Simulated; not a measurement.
# WK2Cl6, r2SCAN: a self-consistent calculation at fixed positions

Program: an electronic-structure code (development build), plane waves with its own PAW datasets. The cell is a known structure type with other elements put in, at an estimated volume. It was generated, and needn't be a real material.

## Input

Lengths are in Å, energies in eV and positions fractional. Keys for the starting density, mixing and convergence are left out.

```yaml
crystal:
  lattice:
    - [0.0, 4.905044, 4.905044]
    - [4.905044, 0.0, 4.905044]
    - [4.905044, 4.905044, 0.0]
  atoms:
    - { symbol: W, position: [0.0, 0.0, 0.0] }
    - { symbol: K, position: [0.25, 0.25, 0.25] }
    - { symbol: K, position: [0.75, 0.75, 0.75] }
    - { symbol: Cl, position: [0.237, 0.763, 0.763] }
    - { symbol: Cl, position: [0.763, 0.237, 0.763] }
    - { symbol: Cl, position: [0.763, 0.237, 0.237] }
    - { symbol: Cl, position: [0.237, 0.763, 0.237] }
    - { symbol: Cl, position: [0.763, 0.763, 0.237] }
    - { symbol: Cl, position: [0.237, 0.237, 0.763] }
kpoints:
  mp_grid: { grid: [3, 3, 3], shift: [0.0, 0.0, 0.0] }
magnetization:
  spin_polarized: false
scf:
  occupations: { method: fermi_dirac }
  lower_state_search: "off"
hamiltonian:
  pseudopotentials: { kind: paw }
  xc: r2scan
basis:
  ecutwfc: 500
```

## Result

- Free energy: -19997.3716 eV per cell, -2221.9302 eV per atom (its zero depends on the PAW datasets)
- Energy extrapolated to zero smearing: -19997.2369 eV per cell
- Valence electrons: 74
- k-points at the start of the run: 4
- Spin: not polarised

Electrons near each atom are the smooth valence density's integral over a sphere (radii in Å: W 1.40, K 1.40, Cl 1.28). The spheres may overlap, only waves up to 11 Å⁻¹ are summed, and the values aren't ionic charges.

| Atom | Electrons |
|---|---|
| W 1 | 12.63 |
| K 2 | 7.79 |
| K 3 | 7.79 |
| Cl 4 | 6.31 |
| Cl 5 | 6.31 |
| Cl 6 | 6.31 |
| Cl 7 | 6.31 |
| Cl 8 | 6.31 |
| Cl 9 | 6.31 |

Long-wave Fourier components of the smooth valence density, as its integral over the cell times exp(-iG·r), in electrons:

| h k l | d, Å | Re | Im |
|---|---|---|---|
| 0 0 1 | 5.664 | 14.1 | 0.00 |
| 0 1 0 | 5.664 | 14.1 | 0.00 |
| 1 0 0 | 5.664 | 14.1 | 0.00 |
| 1 1 1 | 5.664 | 14.1 | 0.00 |
| 0 1 1 | 4.905 | 7.89 | 0.00 |
| 1 0 1 | 4.905 | 7.89 | 0.00 |
| 1 1 0 | 4.905 | 7.89 | 0.00 |
| 0 1 -1 | 3.468 | 11.4 | 0.00 |
| 1 0 -1 | 3.468 | 11.4 | 0.00 |
| 1 1 2 | 3.468 | 11.4 | 0.00 |
| 1 2 1 | 3.468 | 11.4 | 0.00 |
| 1 -1 0 | 3.468 | 11.4 | 0.00 |
| 2 1 1 | 3.468 | 11.4 | 0.00 |
| 0 1 2 | 2.958 | 6.57 | 0.00 |

This state isn't known to be the ground state.
